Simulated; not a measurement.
# OsBr, a composed functional: a self-consistent calculation at fixed positions

Program: an electronic-structure code (development build), plane waves with its own PAW datasets. The cell is a known structure type with other elements put in, at an estimated volume. It was generated, and needn't be a real material.

## Input

Lengths are in Å, energies in eV and positions fractional. Keys for the starting density, mixing and convergence are left out.

```yaml
crystal:
  lattice:
    - [4.24029894, 0.0, 0.0]
    - [0.0, 4.24029894, 0.0]
    - [0.0, 0.0, 4.24029894]
  atoms:
    - { symbol: Os, position: [0.0, 0.0, 0.0] }
    - { symbol: Br, position: [0.5, 0.5, 0.5] }
kpoints:
  mp_grid: { grid: [4, 4, 4], shift: [0.0, 0.0, 0.0] }
magnetization:
  spin_polarized: false
scf:
  occupations: { method: fermi_dirac, width: 0.0282 }
  lower_state_search: "off"
hamiltonian:
  pseudopotentials: { kind: paw }
  xc: { exchange: r2scan, correlation: pbesol }
basis:
  ecutwfc: 500
```

## Result

- Free energy: -14200.9538 eV per cell, -7100.4769 eV per atom (its zero depends on the PAW datasets)
- Energy extrapolated to zero smearing: -14200.9406 eV per cell
- Valence electrons: 23
- k-points at the start of the run: 10
- Spin: not polarised

Electrons near each atom are the smooth valence density's integral over a sphere (radii in Å: Os 1.40, Br 1.40). The spheres may overlap, only waves up to 11 Å⁻¹ are summed, and the values aren't ionic charges.

| Atom | Electrons |
|---|---|
| Os 1 | 14.02 |
| Br 2 | 5.86 |

Long-wave Fourier components of the smooth valence density, as its integral over the cell times exp(-iG·r), in electrons:

| h k l | d, Å | Re | Im |
|---|---|---|---|
| 0 0 1 | 4.240 | 7.20 | 0.00 |
| 0 1 0 | 4.240 | 7.20 | 0.00 |
| 1 0 0 | 4.240 | 7.20 | 0.00 |
| 0 1 1 | 2.998 | 11.8 | 0.00 |
| 0 1 -1 | 2.998 | 11.8 | 0.00 |
| 1 0 1 | 2.998 | 11.8 | 0.00 |
| 1 0 -1 | 2.998 | 11.8 | 0.00 |
| 1 1 0 | 2.998 | 11.8 | 0.00 |
| 1 -1 0 | 2.998 | 11.8 | 0.00 |
| 1 1 1 | 2.448 | 5.49 | 0.00 |
| 1 1 -1 | 2.448 | 5.49 | 0.00 |
| 1 -1 1 | 2.448 | 5.49 | 0.00 |
| 1 -1 -1 | 2.448 | 5.49 | 0.00 |
| 0 0 2 | 2.120 | 7.00 | 0.00 |

A later search on this cell and these settings reached a state 89 meV per atom lower, so the state above isn't the ground state.
